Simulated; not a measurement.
# Ba4Zn4F15, a composed functional: a self-consistent calculation at fixed positions

Program: an electronic-structure code (development build), plane waves with its own PAW datasets. The cell is a crystal's, with a point defect. It was generated, and needn't be a real material.

## Input

Lengths are in Å, energies in eV and positions fractional. Keys for the starting density, mixing and convergence are left out.

```yaml
crystal:
  lattice:
    - [8.382046, 0.177714, -0.081577]
    - [1.941576, -7.127223, -0.093841]
    - [0.05681, -0.059049, -5.712793]
  atoms:
    - { symbol: Ba, position: [0.441211, 0.285149, 0.514618] }
    - { symbol: Ba, position: [0.918675, 0.314613, 0.536106] }
    - { symbol: Ba, position: [0.092443, 0.70346, 0.065459] }
    - { symbol: Ba, position: [0.551197, 0.71163, 0.044654] }
    - { symbol: Zn, position: [0.20511, 0.177854, 0.977097] }
    - { symbol: Zn, position: [0.712836, 0.167636, 0.995702] }
    - { symbol: Zn, position: [0.293112, 0.823237, 0.497422] }
    - { symbol: Zn, position: [0.795456, 0.839289, 0.484587] }
    - { symbol: F, position: [0.136178, 0.407415, 0.800467] }
    - { symbol: F, position: [0.646298, 0.398831, 0.793704] }
    - { symbol: F, position: [0.347694, 0.610985, 0.315262] }
    - { symbol: F, position: [0.859862, 0.588797, 0.277184] }
    - { symbol: F, position: [0.160526, 0.316546, 0.287222] }
    - { symbol: F, position: [0.668571, 0.33038, 0.266354] }
    - { symbol: F, position: [0.840371, 0.681858, 0.768315] }
    - { symbol: F, position: [0.250102, 0.055288, 0.673157] }
    - { symbol: F, position: [0.739392, 0.043276, 0.648355] }
    - { symbol: F, position: [0.267287, 0.913423, 0.172621] }
    - { symbol: F, position: [0.778132, 0.956267, 0.16353] }
    - { symbol: F, position: [0.454088, 0.172866, 0.003251] }
    - { symbol: F, position: [0.951013, 0.156694, 0.007926] }
    - { symbol: F, position: [0.026109, 0.849974, 0.475418] }
    - { symbol: F, position: [0.544963, 0.85195, 0.487733] }
kpoints:
  mp_grid: { grid: [3, 3, 3], shift: [0.0, 0.0, 0.0] }
magnetization:
  spin_polarized: false
scf:
  occupations: { method: fermi_dirac }
  lower_state_search: "off"
hamiltonian:
  pseudopotentials: { kind: paw }
  xc: { exchange: r2scan, correlation: pbesol }
basis:
  ecutwfc: 500
```

## Result

- Free energy: -49420.6022 eV per cell, -2148.7218 eV per atom (its zero depends on the PAW datasets)
- Energy extrapolated to zero smearing: -49420.5472 eV per cell
- Valence electrons: 193
- k-points at the start of the run: 14
- Spin: not polarised

Electrons near each atom are the smooth valence density's integral over a sphere (radii in Å: Ba 1.40, Zn 1.40, F 0.96). The spheres may overlap, only waves up to 11 Å⁻¹ are summed, and the values aren't ionic charges.

| Atom | Electrons |
|---|---|
| Ba 1 | 7.37 |
| Ba 2 | 7.39 |
| Ba 3 | 7.38 |
| Ba 4 | 7.33 |
| Zn 5 | 11.52 |
| Zn 6 | 12.00 |
| Zn 7 | 11.73 |
| Zn 8 | 12.22 |
| F 9 | 6.78 |
| F 10 | 6.78 |
| F 11 | 6.83 |
| F 12 | 6.78 |
| F 13 | 6.78 |
| F 14 | 6.80 |
| F 15 | 6.76 |
| F 16 | 6.78 |
| F 17 | 6.84 |
| F 18 | 6.81 |
| F 19 | 6.83 |
| F 20 | 6.75 |
| F 21 | 6.76 |
| F 22 | 6.77 |
| F 23 | 6.75 |

Long-wave Fourier components of the smooth valence density, as its integral over the cell times exp(-iG·r), in electrons:

| h k l | d, Å | Re | Im |
|---|---|---|---|
| 1 0 0 | 8.133 | 4.25 | 6.02 |
| 0 1 0 | 7.166 | 21.1 | -5.21 |
| 1 1 0 | 6.168 | -3.31 | 2.33 |
| 0 0 1 | 5.711 | -2.62 | -10.5 |
| 1 -1 0 | 4.828 | -1.34 | -2.94 |
| 1 0 1 | 4.704 | -3.03 | 1.43 |
| 1 0 -1 | 4.644 | 5.60 | -2.08 |
| 0 1 1 | 4.513 | 12.3 | -29.0 |
| 0 1 -1 | 4.421 | -14.5 | -33.9 |
| 1 1 1 | 4.252 | 2.50 | -11.3 |
| 1 1 -1 | 4.132 | -0.42 | 8.43 |
| 2 0 0 | 4.067 | -37.0 | -0.29 |
| 2 1 0 | 3.974 | -43.3 | 7.54 |
| 1 -1 -1 | 3.698 | -4.78 | -5.68 |

This state isn't known to be the ground state.
